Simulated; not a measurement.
# Cr2Bi4, a composed functional: a self-consistent calculation at fixed positions

Program: an electronic-structure code (development build), plane waves with its own PAW datasets. The cell is a known structure type with other elements put in, then strained and with its atoms displaced. It was generated, and needn't be a real material.

## Input

Lengths are in Å, energies in eV and positions fractional. Keys for the starting density, mixing and convergence are left out.

```yaml
crystal:
  lattice:
    - [-0.007027, 5.532456, -0.053047]
    - [7.58534, -2.774894, -0.223484]
    - [3.51387, 0.056718, -6.578002]
  atoms:
    - { symbol: Cr, position: [0.787775, 0.629436, 0.648874], spin: 3.0 }
    - { symbol: Cr, position: [0.186478, 0.370443, 0.361737], spin: 3.0 }
    - { symbol: Bi, position: [0.147168, 0.269019, 0.906824], spin: 0.0 }
    - { symbol: Bi, position: [0.841283, 0.711684, 0.094831], spin: 0.0 }
    - { symbol: Bi, position: [0.548276, 0.081611, 0.71065], spin: 0.0 }
    - { symbol: Bi, position: [0.484188, 0.943445, 0.256426], spin: 0.0 }
kpoints:
  mp_grid: { grid: [2, 2, 2], shift: [0, 0, 0] }
magnetization:
  spin_polarized: true
scf:
  occupations: { method: fermi_dirac }
hamiltonian:
  pseudopotentials: { kind: paw }
  xc:
    exchange: pbe
    correlation: pbe
    exx: [{ coeff: 0.334, omega: 0.514 }, { coeff: 0.056 }]
basis:
  ecutwfc: 420
```

## Result

The hybrid ran on the mesh above. Its free energy and density were then corrected to a 4×3×3 mesh, by adding the change that a PBE run showed between the two meshes.

- Free energy: -56350.9249 eV per cell, -9391.8208 eV per atom (its zero depends on the PAW datasets)
- Valence electrons: 88
- k-points at the start of the run: 8
- Spin: collinear
- Total spin moment of the cell: about 9.4 μB

Electrons near each atom are the smooth valence density's integral over a sphere (radii in Å: Cr 1.40, Bi 1.40). The spheres may overlap, only waves up to 11 Å⁻¹ are summed, and the values aren't ionic charges. The spin moments are the program's own, from other spheres that don't overlap.

| Atom | Electrons | Spin moment, μB |
|---|---|---|
| Cr 1 | 12.67 | 4.66 |
| Cr 2 | 12.67 | 4.65 |
| Bi 3 | 12.60 | -0.11 |
| Bi 4 | 12.61 | -0.17 |
| Bi 5 | 12.59 | -0.20 |
| Bi 6 | 12.58 | -0.17 |

Long-wave Fourier components of the smooth valence density, as its integral over the cell times exp(-iG·r), in electrons:

| h k l | d, Å | Re | Im |
|---|---|---|---|
| 0 1 0 | 6.569 | 1.22 | -2.12 |
| 0 1 1 | 6.513 | 13.9 | 0.90 |
| 0 0 1 | 6.458 | 1.97 | 0.03 |
| 1 -1 0 | 5.119 | 5.04 | 1.04 |
| 1 0 0 | 5.078 | -1.95 | 3.43 |
| 1 0 1 | 4.476 | -2.40 | -0.41 |
| 1 -1 -1 | 4.410 | -2.98 | -2.72 |
| 0 2 1 | 3.793 | 11.5 | -3.46 |
| 0 1 -1 | 3.760 | -2.53 | 1.76 |
| 0 1 2 | 3.728 | 15.6 | -2.86 |
| 1 -1 1 | 3.705 | 18.9 | 0.85 |
| 1 1 1 | 3.693 | 0.08 | 0.69 |
| 1 -2 -1 | 3.687 | 0.34 | 2.93 |
| 1 0 -1 | 3.636 | 18.0 | 0.04 |

This state isn't known to be the ground state.
